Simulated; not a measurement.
# PtCu3, a composed functional: a self-consistent calculation at fixed positions

Program: an electronic-structure code (development build), plane waves with its own PAW datasets. The cell is a known structure type with other elements put in, at an estimated volume. It was generated, and needn't be a real material.

## Input

Lengths are in Å, energies in eV and positions fractional. Keys for the starting density, mixing and convergence are left out.

```yaml
crystal:
  lattice:
    - [3.883012, 0.0, 0.0]
    - [0.0, 3.883012, 0.0]
    - [0.0, 0.0, 3.883012]
  atoms:
    - { symbol: Pt, position: [0.0, 0.0, 0.0] }
    - { symbol: Cu, position: [0.0, 0.5, 0.5], spin: 1.0 }
    - { symbol: Cu, position: [0.5, 0.0, 0.5], spin: 1.0 }
    - { symbol: Cu, position: [0.5, 0.5, 0.0], spin: 1.0 }
kpoints:
  mp_grid: { grid: [3, 3, 3], shift: [0, 0, 0] }
magnetization:
  spin_polarized: true
scf:
  occupations: { method: fermi_dirac }
hamiltonian:
  pseudopotentials: { kind: paw }
  xc:
    exchange: hjs_pbesol
    correlation: pbesol
    exx: { coeff: 0.162, omega: 0.292 }
basis:
  ecutwfc: 420
```

## Result

The hybrid ran on the mesh above. Its free energy and density were then corrected to a 5×5×5 mesh, by adding the change that a PBEsol run showed between the two meshes.

- Free energy: -32192.8027 eV per cell, -8048.2007 eV per atom (its zero depends on the PAW datasets)
- Valence electrons: 75
- k-points at the start of the run: 4
- Spin: collinear, with every site's spin moment under 0.01 μB

Electrons near each atom are the smooth valence density's integral over a sphere (radii in Å: Pt 1.40, Cu 1.40). The spheres may overlap, only waves up to 11 Å⁻¹ are summed, and the values aren't ionic charges.

| Atom | Electrons |
|---|---|
| Pt 1 | 16.85 |
| Cu 2 | 18.50 |
| Cu 3 | 18.50 |
| Cu 4 | 18.50 |

Long-wave Fourier components of the smooth valence density, as its integral over the cell times exp(-iG·r), in electrons:

| h k l | d, Å | Re | Im |
|---|---|---|---|
| 0 0 1 | 3.883 | -2.85 | 0.00 |
| 0 1 0 | 3.883 | -2.85 | 0.00 |
| 1 0 0 | 3.883 | -2.85 | 0.00 |
| 0 1 1 | 2.746 | -4.07 | 0.00 |
| 0 1 -1 | 2.746 | -4.07 | 0.00 |
| 1 0 1 | 2.746 | -4.07 | 0.00 |
| 1 0 -1 | 2.746 | -4.07 | 0.00 |
| 1 1 0 | 2.746 | -4.07 | 0.00 |
| 1 -1 0 | 2.746 | -4.07 | 0.00 |
| 1 1 1 | 2.242 | 44.8 | 0.00 |
| 1 1 -1 | 2.242 | 44.8 | 0.00 |
| 1 -1 1 | 2.242 | 44.8 | 0.00 |
| 1 -1 -1 | 2.242 | 44.8 | 0.00 |
| 0 0 2 | 1.942 | 39.5 | 0.00 |

This state isn't known to be the ground state.
